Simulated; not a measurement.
# Ba2Si2, a composed functional: a self-consistent calculation at fixed positions

Program: an electronic-structure code (development build), plane waves with its own PAW datasets. The cell matches entry 2311051 of the Crystallography Open Database, at 1.038 times its volume per atom.

## Input

Lengths are in Å, energies in eV and positions fractional. Keys for the starting density, mixing and convergence are left out.

```yaml
crystal:
  lattice:
    - [2.54550864, 6.03925468, 0.0]
    - [2.54550864, -6.03925468, 0.0]
    - [0.0, 0.0, -4.18277493]
  atoms:
    - { symbol: Ba, position: [0.14, 0.86, 0.75] }
    - { symbol: Ba, position: [0.86, 0.14, 0.25] }
    - { symbol: Si, position: [0.438, 0.562, 0.75] }
    - { symbol: Si, position: [0.562, 0.438, 0.25] }
kpoints:
  mp_grid: { grid: [2, 2, 3], shift: [0, 0, 0] }
magnetization:
  spin_polarized: false
scf:
  occupations: { method: fermi_dirac }
hamiltonian:
  pseudopotentials: { kind: paw }
  xc:
    exchange: pbe
    correlation: pbe
    exx: { coeff: 0.33, omega: 0.108 }
basis:
  ecutwfc: 420
```

## Result

The hybrid ran on the mesh above. Its free energy and density were then corrected to a 4×4×4 mesh, by adding the change that a PBE run showed between the two meshes.

- Free energy: -13186.6872 eV per cell, -3296.6718 eV per atom (its zero depends on the PAW datasets)
- Valence electrons: 28
- k-points at the start of the run: 6
- Spin: not polarised

Electrons near each atom are the smooth valence density's integral over a sphere (radii in Å: Ba 1.40, Si 1.40). The spheres may overlap, only waves up to 11 Å⁻¹ are summed, and the values aren't ionic charges.

| Atom | Electrons |
|---|---|
| Ba 1 | 7.38 |
| Ba 2 | 7.38 |
| Si 3 | 3.15 |
| Si 4 | 3.15 |

Long-wave Fourier components of the smooth valence density, as its integral over the cell times exp(-iG·r), in electrons:

| h k l | d, Å | Re | Im |
|---|---|---|---|
| 1 -1 0 | 6.039 | 1.70 | 0.00 |
| 0 1 0 | 4.691 | 3.25 | 0.00 |
| 1 0 0 | 4.691 | 3.25 | 0.00 |
| 1 -1 1 | 3.439 | 5.96 | 0.00 |
| 1 -1 -1 | 3.439 | -5.96 | 0.00 |
| 1 -2 0 | 3.158 | -7.41 | 0.00 |
| 2 -1 0 | 3.158 | -7.41 | 0.00 |
| 0 1 1 | 3.122 | -6.67 | 0.00 |
| 0 1 -1 | 3.122 | 6.67 | 0.00 |
| 1 0 1 | 3.122 | 6.67 | 0.00 |
| 1 0 -1 | 3.122 | -6.67 | 0.00 |
| 2 -2 0 | 3.020 | -6.71 | 0.00 |
| 1 1 0 | 2.546 | 5.46 | 0.00 |
| 1 -2 1 | 2.520 | 2.99 | 0.00 |

This state isn't known to be the ground state.
